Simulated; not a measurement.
# Br2Ge6, PBE: a self-consistent calculation at fixed positions

Program: an electronic-structure code (development build), plane waves with its own PAW datasets. The cell is a known structure type with other elements put in, then strained and with its atoms displaced. It was generated, and needn't be a real material.

## Input

Lengths are in Å, energies in eV and positions fractional. Keys for the starting density, mixing and convergence are left out.

```yaml
crystal:
  lattice:
    - [4.096826, -0.001228, -0.000549]
    - [2.05156, -10.529711, 0.003488]
    - [0.000533, 0.001423, -3.978504]
  atoms:
    - { symbol: Br, position: [0.419854, 0.171956, 0.728467] }
    - { symbol: Br, position: [0.582963, 0.821165, 0.240108] }
    - { symbol: Ge, position: [0.047896, 0.90351, 0.780981] }
    - { symbol: Ge, position: [0.918839, 0.07139, 0.228339] }
    - { symbol: Ge, position: [0.809806, 0.38214, 0.710092] }
    - { symbol: Ge, position: [0.207324, 0.61219, 0.241756] }
    - { symbol: Ge, position: [0.709277, 0.610459, 0.752091] }
    - { symbol: Ge, position: [0.322639, 0.411673, 0.271146] }
kpoints:
  mp_grid: { grid: [5, 2, 5], shift: [0.5, 0.5, 0.5] }
magnetization:
  spin_polarized: false
scf:
  occupations: { method: fermi_dirac }
  lower_state_search: "off"
hamiltonian:
  pseudopotentials: { kind: paw }
  xc: pbe
basis:
  ecutwfc: 420
```

## Result

- Free energy: -31331.6849 eV per cell, -3916.4606 eV per atom (its zero depends on the PAW datasets)
- Energy extrapolated to zero smearing: -31331.5923 eV per cell
- Valence electrons: 98
- k-points at the start of the run: 25
- Spin: not polarised

Electrons near each atom are the smooth valence density's integral over a sphere (radii in Å: Br 1.40, Ge 1.40). The spheres may overlap, only waves up to 11 Å⁻¹ are summed, and the values aren't ionic charges.

| Atom | Electrons |
|---|---|
| Br 1 | 6.02 |
| Br 2 | 6.03 |
| Ge 3 | 12.64 |
| Ge 4 | 12.58 |
| Ge 5 | 12.78 |
| Ge 6 | 13.05 |
| Ge 7 | 12.73 |
| Ge 8 | 13.07 |

Long-wave Fourier components of the smooth valence density, as its integral over the cell times exp(-iG·r), in electrons:

| h k l | d, Å | Re | Im |
|---|---|---|---|
| 0 1 0 | 10.529 | -13.0 | 3.10 |
| 0 2 0 | 5.264 | 16.2 | 0.64 |
| 1 1 0 | 4.022 | 17.5 | 4.68 |
| 1 0 0 | 4.021 | 12.2 | 2.49 |
| 0 0 1 | 3.978 | -0.19 | -0.39 |
| 0 1 -1 | 3.723 | 7.73 | 3.67 |
| 0 1 1 | 3.721 | 3.30 | 4.79 |
| 1 2 0 | 3.539 | 13.9 | 0.81 |
| 1 -1 0 | 3.537 | 12.1 | 1.05 |
| 0 3 0 | 3.510 | 10.4 | -1.17 |
| 0 2 -1 | 3.175 | 13.4 | 2.76 |
| 0 2 1 | 3.173 | -11.5 | -8.84 |
| 1 3 0 | 2.938 | 12.2 | 8.51 |
| 1 -2 0 | 2.936 | 6.67 | -2.77 |

This state isn't known to be the ground state.
